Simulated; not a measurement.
# Li4O8W2, PBE: a self-consistent calculation at fixed positions

Program: an electronic-structure code (development build), plane waves with its own PAW datasets. The cell is a slab in vacuum. It was generated, and needn't be a real material.

## Input

Lengths are in Å, energies in eV and positions fractional. Keys for the starting density, mixing and convergence are left out.

```yaml
crystal:
  lattice:
    - [5.661131, 0.0, 0.0]
    - [2.682186, 7.076002, 0.0]
    - [0.0, 0.0, 20.28870974]
  atoms:
    - { symbol: Li, position: [0.120426, 0.254857, 0.55308901] }
    - { symbol: Li, position: [0.407319, 0.940417, 0.45573797] }
    - { symbol: Li, position: [0.051209, 0.345879, 0.41757453] }
    - { symbol: Li, position: [0.770241, 0.648424, 0.51634932] }
    - { symbol: O, position: [0.061987, 0.112456, 0.46229942] }
    - { symbol: O, position: [0.812198, 0.863325, 0.46421071] }
    - { symbol: O, position: [0.127227, 0.467786, 0.50531236] }
    - { symbol: O, position: [0.40712, 0.734359, 0.50708787] }
    - { symbol: W, position: [0.768646, 0.0954, 0.50012837] }
    - { symbol: W, position: [0.402187, 0.508438, 0.4712307] }
    - { symbol: O, position: [0.500218, 0.066577, 0.56387295] }
    - { symbol: O, position: [0.660993, 0.375799, 0.53589174] }
    - { symbol: O, position: [0.924236, 0.045548, 0.58242547] }
    - { symbol: O, position: [0.530662, 0.220529, 0.4437648] }
kpoints:
  mp_grid: { grid: [4, 3, 1], shift: [0.5, 0.5, 0.0] }
magnetization:
  spin_polarized: false
scf:
  occupations: { method: fermi_dirac }
hamiltonian:
  pseudopotentials: { kind: paw }
  xc: pbe
basis:
  ecutwfc: 420
```

## Result

- Free energy: -26128.9831 eV per cell, -1866.3559 eV per atom (its zero depends on the PAW datasets)
- Energy extrapolated to zero smearing: -26128.8574 eV per cell
- Valence electrons: 88
- k-points at the start of the run: 6
- Spin: not polarised

Electrons near each atom are the smooth valence density's integral over a sphere (radii in Å: Li 1.40, O 0.95, W 1.40). The spheres may overlap, only waves up to 11 Å⁻¹ are summed, and the values aren't ionic charges.

| Atom | Electrons |
|---|---|
| Li 1 | 3.05 |
| Li 2 | 3.32 |
| Li 3 | 2.77 |
| Li 4 | 3.21 |
| O 5 | 5.75 |
| O 6 | 5.72 |
| O 7 | 5.73 |
| O 8 | 5.66 |
| W 9 | 13.88 |
| W 10 | 12.96 |
| O 11 | 5.46 |
| O 12 | 5.65 |
| O 13 | 5.55 |
| O 14 | 5.85 |

Long-wave Fourier components of the smooth valence density, as its integral over the cell times exp(-iG·r), in electrons:

| h k l | d, Å | Re | Im |
|---|---|---|---|
| 0 0 1 | 20.289 | -84.0 | -0.95 |
| 0 0 2 | 10.144 | 73.0 | 2.20 |
| 0 1 0 | 7.076 | 7.46 | -16.2 |
| 0 0 3 | 6.763 | -57.3 | -3.93 |
| 0 1 1 | 6.681 | -5.78 | 18.3 |
| 0 1 -1 | 6.681 | -6.88 | 11.4 |
| 0 1 2 | 5.804 | 2.26 | -16.8 |
| 0 1 -2 | 5.804 | 4.29 | -5.58 |
| 1 0 0 | 5.294 | -7.94 | 7.50 |
| 1 1 0 | 5.218 | 14.2 | 14.2 |
| 1 0 1 | 5.122 | 5.44 | -5.80 |
| 1 0 -1 | 5.122 | 10.4 | -8.45 |
| 0 0 4 | 5.072 | 40.2 | 6.03 |
| 1 1 1 | 5.053 | -12.3 | -12.9 |

This state isn't known to be the ground state.
